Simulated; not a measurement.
# Au2SrSi2, r2SCAN: a self-consistent calculation at fixed positions

Program: an electronic-structure code (development build), plane waves with its own PAW datasets. The cell is a known structure type with other elements put in, at an estimated volume, with no exact symmetry. It was generated, and needn't be a real material.

## Input

Lengths are in Å, energies in eV and positions fractional. Keys for the starting density, mixing and convergence are left out.

```yaml
crystal:
  lattice:
    - [-0.01441748, 4.39799771, 0.01326715]
    - [4.37892817, -0.01441748, 0.02535115]
    - [2.15284322, 2.17639778, -5.06999801]
  atoms:
    - { symbol: Au, position: [0.635894, 0.225193, 0.543603] }
    - { symbol: Au, position: [0.261849, 0.692923, 0.504055] }
    - { symbol: Sr, position: [0.965649, 0.995262, 0.967133] }
    - { symbol: Si, position: [0.338956, 0.32012, 0.281906] }
    - { symbol: Si, position: [0.57677, 0.641392, 0.761943] }
kpoints:
  mp_grid: { grid: [5, 5, 4], shift: [0.5, 0.5, 0.5] }
magnetization:
  spin_polarized: false
scf:
  occupations: { method: methfessel_paxton, width: 0.0354 }
  lower_state_search: "off"
hamiltonian:
  pseudopotentials: { kind: paw }
  xc: r2scan
basis:
  ecutwfc: 500
```

## Result

- Free energy: -31161.6245 eV per cell, -6232.3249 eV per atom (its zero depends on the PAW datasets)
- Energy extrapolated to zero smearing: -31161.6245 eV per cell
- Valence electrons: 56
- k-points at the start of the run: 50
- Spin: not polarised

Electrons near each atom are the smooth valence density's integral over a sphere (radii in Å: Au 1.40, Sr 1.40, Si 1.40). The spheres may overlap, only waves up to 11 Å⁻¹ are summed, and the values aren't ionic charges.

| Atom | Electrons |
|---|---|
| Au 1 | 18.25 |
| Au 2 | 18.20 |
| Sr 3 | 8.11 |
| Si 4 | 3.60 |
| Si 5 | 3.60 |

Long-wave Fourier components of the smooth valence density, as the integral over the cell of the density times exp(-iG·r), in electrons:

| h k l | d, Å | Re | Im |
|---|---|---|---|
| 0 0 1 | 5.089 | -24.3 | 6.25 |
| 1 0 0 | 4.046 | -7.29 | -2.95 |
| 0 1 0 | 4.039 | 1.29 | -0.81 |
| 1 0 1 | 4.028 | 10.7 | 3.54 |
| 0 1 1 | 4.005 | 9.17 | 2.19 |
| 1 -1 0 | 3.113 | -14.3 | -0.14 |
| 1 1 1 | 3.093 | -15.1 | -7.27 |
| 0 1 -1 | 2.697 | 4.69 | -0.59 |
| 1 0 -1 | 2.694 | 14.3 | 5.21 |
| 1 0 2 | 2.678 | 1.24 | 2.26 |
| 0 1 2 | 2.667 | -2.76 | 1.85 |
| 1 -1 1 | 2.660 | 22.5 | -0.18 |
| 1 1 0 | 2.658 | 20.2 | 11.8 |
| 1 -1 -1 | 2.651 | 20.6 | 3.56 |

This state isn't known to be the ground state.
